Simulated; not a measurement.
# SnLiMgPd, revPBE: a self-consistent calculation at fixed positions

Program: an electronic-structure code (development build), plane waves with its own PAW datasets. The cell is strained, with displaced atoms. It was generated, and needn't be a real material.

## Input

Lengths are in Å, energies in eV and positions fractional. Keys for the starting density, mixing and convergence are left out.

```yaml
crystal:
  lattice:
    - [-0.033654, 3.187897, 3.181855]
    - [3.157107, 0.030183, 3.118018]
    - [3.241624, 3.208577, -0.054334]
  atoms:
    - { symbol: Sn, position: [0.001955, 0.031719, 0.994524] }
    - { symbol: Li, position: [0.737164, 0.808575, 0.731595] }
    - { symbol: Mg, position: [0.531425, 0.491641, 0.48749] }
    - { symbol: Pd, position: [0.214312, 0.271294, 0.257472] }
kpoints:
  mp_grid: { grid: [5, 5, 5], shift: [0.5, 0.0, 0.0] }
magnetization:
  spin_polarized: false
scf:
  occupations: { method: cold, width: 0.0205 }
  lower_state_search: "off"
hamiltonian:
  pseudopotentials: { kind: paw }
  xc: revpbe
basis:
  ecutwfc: 420
```

## Result

- Free energy: -15141.6415 eV per cell, -3785.4104 eV per atom (its zero depends on the PAW datasets)
- Energy extrapolated to zero smearing: -15141.6414 eV per cell
- Valence electrons: 45
- k-points at the start of the run: 63
- Spin: not polarised

Electrons near each atom are the smooth valence density's integral over a sphere (radii in Å: Sn 1.40, Li 1.40, Mg 1.40, Pd 1.40). The spheres may overlap, only waves up to 11 Å⁻¹ are summed, and the values aren't ionic charges.

| Atom | Electrons |
|---|---|
| Sn 1 | 12.41 |
| Li 2 | 2.94 |
| Mg 3 | 9.10 |
| Pd 4 | 17.45 |

Long-wave Fourier components of the smooth valence density, as the integral over the cell of the density times exp(-iG·r), in electrons:

| h k l | d, Å | Re | Im |
|---|---|---|---|
| 0 0 1 | 3.747 | 1.01 | -11.7 |
| 1 0 0 | 3.715 | 4.86 | -9.63 |
| 1 1 1 | 3.663 | 0.72 | 10.2 |
| 0 1 0 | 3.617 | 0.57 | -13.5 |
| 0 1 1 | 3.214 | 1.79 | 2.26 |
| 1 0 1 | 3.183 | 1.89 | -3.23 |
| 1 1 0 | 3.175 | 1.57 | -3.42 |
| 1 0 -1 | 2.302 | 22.3 | 0.34 |
| 1 1 2 | 2.280 | 22.6 | -0.91 |
| 2 1 1 | 2.252 | 21.7 | -0.58 |
| 0 1 -1 | 2.244 | 22.0 | -3.03 |
| 1 -1 0 | 2.244 | 21.3 | 3.30 |
| 1 2 1 | 2.218 | 21.4 | -3.82 |
| 0 1 2 | 1.962 | 0.89 | 3.65 |

This state isn't known to be the ground state.
